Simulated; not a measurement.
# Sn8Ru2Mo2, r2SCAN: a self-consistent calculation at fixed positions

Program: an electronic-structure code (development build), plane waves with its own PAW datasets. The cell is a known structure type with other elements put in, at an estimated volume. It was generated, and needn't be a real material.

## Input

Lengths are in Å, energies in eV and positions fractional. Keys for the starting density, mixing and convergence are left out.

```yaml
crystal:
  lattice:
    - [0.0, 6.611076, 0.0]
    - [6.611076, 0.0, 0.0]
    - [3.305538, 3.305538, -5.572237]
  atoms:
    - { symbol: Sn, position: [0.70283, 0.52337, 0.2738] }
    - { symbol: Sn, position: [0.52337, 0.02337, 0.2738] }
    - { symbol: Sn, position: [0.02337, 0.20283, 0.2738] }
    - { symbol: Sn, position: [0.20283, 0.70283, 0.2738] }
    - { symbol: Sn, position: [0.79717, 0.29717, 0.7262] }
    - { symbol: Sn, position: [0.97663, 0.79717, 0.7262] }
    - { symbol: Sn, position: [0.47663, 0.97663, 0.7262] }
    - { symbol: Sn, position: [0.29717, 0.47663, 0.7262] }
    - { symbol: Ru, position: [0.25, 0.25, 0.5] }
    - { symbol: Ru, position: [0.75, 0.75, 0.5] }
    - { symbol: Mo, position: [0.0, 0.0, 0.0] }
    - { symbol: Mo, position: [0.5, 0.5, 0.0] }
kpoints:
  mp_grid: { grid: [3, 3, 3], shift: [0.0, 0.0, 0.0] }
magnetization:
  spin_polarized: false
scf:
  occupations: { method: methfessel_paxton, width: 0.2777 }
  lower_state_search: "off"
hamiltonian:
  pseudopotentials: { kind: paw }
  xc: r2scan
basis:
  ecutwfc: 500
```

## Result

- Free energy: -70023.8645 eV per cell, -5835.3220 eV per atom (its zero depends on the PAW datasets)
- Energy extrapolated to zero smearing: -70023.8652 eV per cell
- Valence electrons: 172
- k-points at the start of the run: 6
- Spin: not polarised

Electrons near each atom are the smooth valence density's integral over a sphere (radii in Å: Sn 1.40, Ru 1.40, Mo 1.40). The spheres may overlap, only waves up to 11 Å⁻¹ are summed, and the values aren't ionic charges.

| Atom | Electrons |
|---|---|
| Sn 1 | 12.35 |
| Sn 2 | 12.35 |
| Sn 3 | 12.35 |
| Sn 4 | 12.35 |
| Sn 5 | 12.35 |
| Sn 6 | 12.35 |
| Sn 7 | 12.35 |
| Sn 8 | 12.35 |
| Ru 9 | 15.31 |
| Ru 10 | 15.31 |
| Mo 11 | 12.61 |
| Mo 12 | 12.61 |

Long-wave Fourier components of the smooth valence density, as its integral over the cell times exp(-iG·r), in electrons:

| h k l | d, Å | Re | Im |
|---|---|---|---|
| 0 0 1 | 5.572 | -18.0 | 0.00 |
| 1 1 1 | 4.675 | 22.5 | 0.00 |
| 1 -1 0 | 4.675 | 22.5 | 0.00 |
| 1 1 0 | 3.581 | -0.98 | 0.00 |
| 1 1 2 | 3.581 | -0.98 | 0.00 |
| 1 -1 1 | 3.581 | -0.98 | 0.00 |
| 1 -1 -1 | 3.581 | -0.98 | 0.00 |
| 0 2 1 | 3.305 | 7.87 | 0.00 |
| 2 0 1 | 3.305 | 7.87 | 0.00 |
| 1 2 1 | 2.858 | 31.1 | 0.00 |
| 1 2 2 | 2.858 | 31.1 | 0.00 |
| 1 -2 0 | 2.858 | -31.1 | 0.00 |
| 1 -2 -1 | 2.858 | -31.1 | 0.00 |
| 2 1 1 | 2.858 | -31.1 | 0.00 |

This state isn't known to be the ground state.
